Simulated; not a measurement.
# Si2CaCu2, PBE: a self-consistent calculation at fixed positions

Program: an electronic-structure code (development build), plane waves with its own PAW datasets. The cell is strained, with displaced atoms. It was generated, and needn't be a real material.

## Input

Lengths are in Å, energies in eV and positions fractional. Keys for the starting density, mixing and convergence are left out.

```yaml
crystal:
  lattice:
    - [0.132436, 4.115342, -0.018779]
    - [3.9803, 0.132436, 0.017124]
    - [2.035175, 2.14713, -5.081099]
  atoms:
    - { symbol: Si, position: [0.39177, 0.395182, 0.224444] }
    - { symbol: Si, position: [0.609263, 0.612366, 0.776005] }
    - { symbol: Ca, position: [0.998231, 0.990526, 0.997513] }
    - { symbol: Cu, position: [0.756456, 0.264142, 0.48879] }
    - { symbol: Cu, position: [0.242123, 0.74277, 0.504713] }
kpoints:
  mp_grid: { grid: [5, 5, 4], shift: [0.0, 0.5, 0.5] }
magnetization:
  spin_polarized: false
scf:
  occupations: { method: fermi_dirac }
  lower_state_search: "off"
hamiltonian:
  pseudopotentials: { kind: paw }
  xc: pbe
basis:
  ecutwfc: 420
```

## Result

- Free energy: -16340.7002 eV per cell, -3268.1400 eV per atom (its zero depends on the PAW datasets)
- Energy extrapolated to zero smearing: -16340.6708 eV per cell
- Valence electrons: 56
- k-points at the start of the run: 50
- Spin: not polarised

Electrons near each atom are the smooth valence density's integral over a sphere (radii in Å: Si 1.40, Ca 1.40, Cu 1.40). The spheres may overlap, only waves up to 11 Å⁻¹ are summed, and the values aren't ionic charges.

| Atom | Electrons |
|---|---|
| Si 1 | 3.58 |
| Si 2 | 3.56 |
| Ca 3 | 8.55 |
| Cu 4 | 18.64 |
| Cu 5 | 18.65 |

Long-wave Fourier components of the smooth valence density, as its integral over the cell times exp(-iG·r), in electrons:

| h k l | d, Å | Re | Im |
|---|---|---|---|
| 0 0 1 | 5.080 | -25.5 | -0.58 |
| 1 0 1 | 3.822 | 4.10 | 0.20 |
| 1 0 0 | 3.796 | 5.28 | 0.09 |
| 0 1 0 | 3.712 | 1.71 | 0.51 |
| 0 1 1 | 3.690 | 4.49 | 0.56 |
| 1 1 1 | 2.955 | -21.3 | 0.32 |
| 1 -1 0 | 2.767 | -21.1 | -0.95 |
| 1 0 2 | 2.626 | 4.14 | 0.14 |
| 1 0 -1 | 2.601 | 2.94 | 0.02 |
| 0 1 -1 | 2.589 | 8.63 | 0.07 |
| 0 1 2 | 2.566 | 6.31 | 0.44 |
| 1 1 2 | 2.554 | 31.7 | 1.12 |
| 1 1 0 | 2.554 | 31.7 | -0.12 |
| 0 0 2 | 2.540 | 30.2 | 1.24 |

This state isn't known to be the ground state.
